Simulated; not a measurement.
# F8Ba2Au2, PBE: a self-consistent calculation at fixed positions

Program: an electronic-structure code (development build), plane waves with its own PAW datasets. The cell is a known structure type with other elements put in, at an estimated volume. It was generated, and needn't be a real material.

## Input

Lengths are in Å, energies in eV and positions fractional. Keys for the starting density, mixing and convergence are left out.

```yaml
crystal:
  lattice:
    - [4.638566, 0.0, 0.0]
    - [2.319283, -7.239728, 0.0]
    - [0.0, 0.0, -5.752609]
  atoms:
    - { symbol: F, position: [0.9321, 0.1358, 0.965] }
    - { symbol: F, position: [0.0679, 0.8642, 0.465] }
    - { symbol: F, position: [0.4812, 0.0376, 0.6635] }
    - { symbol: F, position: [0.5188, 0.9624, 0.1635] }
    - { symbol: F, position: [0.302, 0.396, 0.7573] }
    - { symbol: F, position: [0.698, 0.604, 0.2573] }
    - { symbol: F, position: [0.3291, 0.3418, 0.245] }
    - { symbol: F, position: [0.6709, 0.6582, 0.745] }
    - { symbol: Ba, position: [0.137, 0.726, 0.0] }
    - { symbol: Ba, position: [0.863, 0.274, 0.5] }
    - { symbol: Au, position: [0.4074, 0.1852, 0.9761] }
    - { symbol: Au, position: [0.5926, 0.8148, 0.4761] }
kpoints:
  mp_grid: { grid: [4, 3, 3], shift: [0.5, 0.0, 0.5] }
magnetization:
  spin_polarized: false
scf:
  occupations: { method: gaussian, width: 0.0971 }
  lower_state_search: "off"
hamiltonian:
  pseudopotentials: { kind: paw }
  xc: pbe
basis:
  ecutwfc: 420
```

## Result

- Free energy: -44667.2032 eV per cell, -3722.2669 eV per atom (its zero depends on the PAW datasets)
- Energy extrapolated to zero smearing: -44667.1973 eV per cell
- Valence electrons: 114
- k-points at the start of the run: 12
- Spin: not polarised

Electrons near each atom are the smooth valence density's integral over a sphere (radii in Å: F 0.96, Ba 1.40, Au 1.40). The spheres may overlap, only waves up to 11 Å⁻¹ are summed, and the values aren't ionic charges.

| Atom | Electrons |
|---|---|
| F 1 | 6.68 |
| F 2 | 6.68 |
| F 3 | 6.77 |
| F 4 | 6.77 |
| F 5 | 6.74 |
| F 6 | 6.74 |
| F 7 | 6.77 |
| F 8 | 6.77 |
| Ba 9 | 7.28 |
| Ba 10 | 7.28 |
| Au 11 | 18.35 |
| Au 12 | 18.35 |

Long-wave Fourier components of the smooth valence density, as its integral over the cell times exp(-iG·r), in electrons:

| h k l | d, Å | Re | Im |
|---|---|---|---|
| 0 1 0 | 7.240 | 15.2 | 0.00 |
| 0 1 1 | 4.504 | 5.87 | -24.4 |
| 0 1 -1 | 4.504 | -5.87 | -24.4 |
| 1 0 0 | 4.417 | -28.3 | 0.00 |
| 1 1 0 | 4.417 | -28.3 | 0.00 |
| 0 2 0 | 3.620 | -20.0 | 0.00 |
| 1 0 1 | 3.504 | 3.06 | -16.1 |
| 1 0 -1 | 3.504 | -3.06 | -16.1 |
| 1 1 1 | 3.504 | -3.06 | 16.1 |
| 1 1 -1 | 3.504 | 3.06 | 16.1 |
| 1 2 0 | 3.344 | 11.2 | 0.00 |
| 1 -1 0 | 3.344 | 11.2 | 0.00 |
| 0 2 1 | 3.064 | 8.86 | -26.8 |
| 0 2 -1 | 3.064 | -8.86 | -26.8 |

This state isn't known to be the ground state.
